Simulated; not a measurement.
# SrF6Cr, r2SCAN +U: a self-consistent calculation at fixed positions

Program: an electronic-structure code (development build), plane waves with its own PAW datasets. The cell matches entry 1525279 of the Crystallography Open Database, at 0.994 times its volume per atom.

## Input

Lengths are in Å, energies in eV and positions fractional. Keys for the starting density, mixing and convergence are left out.

```yaml
crystal:
  lattice:
    - [3.54685682, 2.04777721, 2.28275086]
    - [-3.54685682, 2.04777721, 2.28275086]
    - [0.0, -4.09555443, 2.28275086]
  atoms:
    - { symbol: Sr, position: [0.5, 0.5, 0.5] }
    - { symbol: F, position: [0.263, 0.888, 0.263] }
    - { symbol: F, position: [0.263, 0.263, 0.888] }
    - { symbol: F, position: [0.888, 0.263, 0.263] }
    - { symbol: F, position: [0.737, 0.112, 0.737] }
    - { symbol: F, position: [0.112, 0.737, 0.737] }
    - { symbol: F, position: [0.737, 0.737, 0.112] }
    - { symbol: Cr, position: [0.0, 0.0, 0.0] }
kpoints:
  mp_grid: { grid: [4, 4, 4], shift: [0.5, 0.5, 0.5] }
magnetization:
  spin_polarized: true
scf:
  occupations: { method: fermi_dirac, width: 0.0119 }
hamiltonian:
  pseudopotentials: { kind: paw }
  xc: r2scan
  hubbard:
    projectors: all-electron-ortho-atomic
    sites: [{ species: Cr, l: d, u_eff: 2.34 }]
basis:
  ecutwfc: 500
```

## Result

- Free energy: -11803.5023 eV per cell, -1475.4378 eV per atom (its zero depends on the PAW datasets)
- Energy extrapolated to zero smearing: -11803.5023 eV per cell
- Valence electrons: 66
- k-points at the start of the run: 32 (the crystal's symmetry wasn't imposed)
- Spin: collinear
- Total spin moment of the cell: about 2.0 μB

Electrons near each atom are the smooth valence density's integral over a sphere (radii in Å: Sr 1.40, F 0.96, Cr 1.40). The spheres may overlap, only waves up to 11 Å⁻¹ are summed, and the values aren't ionic charges. The spin moments are the program's own, from other spheres that don't overlap.

| Atom | Electrons | Spin moment, μB |
|---|---|---|
| Sr 1 | 7.92 | 0.00 |
| F 2 | 6.77 | 0.00 |
| F 3 | 6.77 | 0.00 |
| F 4 | 6.78 | 0.02 |
| F 5 | 6.77 | 0.00 |
| F 6 | 6.78 | 0.02 |
| F 7 | 6.77 | 0.00 |
| Cr 8 | 15.56 | 1.62 |

Eigenvalues of the Hubbard occupation matrices (spin up; spin down):

- Cr 8 3d: 0.28 0.33 0.35 0.96 0.97; 0.14 0.15 0.18 0.29 0.29

Long-wave Fourier components of the smooth valence density, as its integral over the cell times exp(-iG·r), in electrons:

| h k l | d, Å | Re | Im |
|---|---|---|---|
| 0 1 0 | 4.573 | 12.1 | 0.00 |
| 1 0 0 | 4.573 | 12.1 | 0.00 |
| 0 0 1 | 4.573 | 12.1 | 0.00 |
| 1 -1 0 | 3.547 | 10.5 | 0.00 |
| 0 1 -1 | 3.547 | 10.5 | 0.00 |
| 1 0 -1 | 3.547 | 10.5 | 0.00 |
| 0 1 1 | 2.991 | 15.5 | 0.00 |
| 1 0 1 | 2.991 | 15.6 | 0.00 |
| 1 1 0 | 2.991 | 15.6 | 0.00 |
| 1 -1 1 | 2.803 | 13.7 | 0.00 |
| 1 -1 -1 | 2.803 | 13.6 | 0.00 |
| 1 1 -1 | 2.803 | 13.7 | 0.00 |
| 0 2 0 | 2.287 | -6.00 | 0.00 |
| 2 0 0 | 2.287 | -5.91 | 0.00 |

This state isn't known to be the ground state.
